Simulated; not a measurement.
# VH3Gd, PBE: a self-consistent calculation at fixed positions

Program: an electronic-structure code (development build), plane waves with its own PAW datasets. The cell is a known structure type with other elements put in, at an estimated volume. It was generated, and needn't be a real material.

## Input

Lengths are in Å, energies in eV and positions fractional. Keys for the starting density, mixing and convergence are left out.

```yaml
crystal:
  lattice:
    - [3.66150115, 0.0, 0.0]
    - [0.0, 3.66150115, 0.0]
    - [0.0, 0.0, 3.66150115]
  atoms:
    - { symbol: V, position: [0.0, 0.0, 0.0], spin: 2.0 }
    - { symbol: H, position: [0.5, 0.0, 0.0] }
    - { symbol: H, position: [0.0, 0.5, 0.0] }
    - { symbol: H, position: [0.0, 0.0, 0.5] }
    - { symbol: Gd, position: [0.5, 0.5, 0.5], spin: -7.0 }
kpoints:
  mp_grid: { grid: [5, 5, 5], shift: [0.0, 0.0, 0.0] }
magnetization:
  spin_polarized: true
scf:
  occupations: { method: methfessel_paxton, width: 0.0479 }
hamiltonian:
  pseudopotentials: { kind: paw }
  xc: pbe
basis:
  ecutwfc: 420
```

## Result

- Free energy: -12293.7330 eV per cell, -2458.7466 eV per atom (its zero depends on the PAW datasets)
- Energy extrapolated to zero smearing: -12293.7330 eV per cell
- Valence electrons: 34
- k-points at the start of the run: 10
- Spin: collinear
- Total spin moment of the cell: about -6.6 μB

Electrons near each atom are the smooth valence density's integral over a sphere (radii in Å: V 1.40, H 0.66, Gd 1.40). The spheres may overlap, only waves up to 11 Å⁻¹ are summed, and the values aren't ionic charges. The spin moments are the program's own, from other spheres that don't overlap.

| Atom | Electrons | Spin moment, μB |
|---|---|---|
| V 1 | 12.47 | 0.38 |
| H 2 | 0.70 | 0.01 |
| H 3 | 0.70 | 0.01 |
| H 4 | 0.70 | 0.01 |
| Gd 5 | 15.79 | -6.90 |

Long-wave Fourier components of the smooth valence density, as its integral over the cell times exp(-iG·r), in electrons:

| h k l | d, Å | Re | Im |
|---|---|---|---|
| 0 0 1 | 3.662 | -1.84 | 0.00 |
| 0 1 0 | 3.662 | -1.84 | 0.00 |
| 1 0 0 | 3.662 | -1.84 | 0.00 |
| 0 1 1 | 2.589 | 15.9 | 0.00 |
| 0 1 -1 | 2.589 | 15.9 | 0.00 |
| 1 0 1 | 2.589 | 15.9 | 0.00 |
| 1 0 -1 | 2.589 | 15.9 | 0.00 |
| 1 1 0 | 2.589 | 15.9 | 0.00 |
| 1 -1 0 | 2.589 | 15.9 | 0.00 |
| 1 1 1 | 2.114 | -2.42 | 0.00 |
| 1 1 -1 | 2.114 | -2.42 | 0.00 |
| 1 -1 1 | 2.114 | -2.42 | 0.00 |
| 1 -1 -1 | 2.114 | -2.42 | 0.00 |
| 0 0 2 | 1.831 | 11.8 | 0.00 |

This state isn't known to be the ground state.
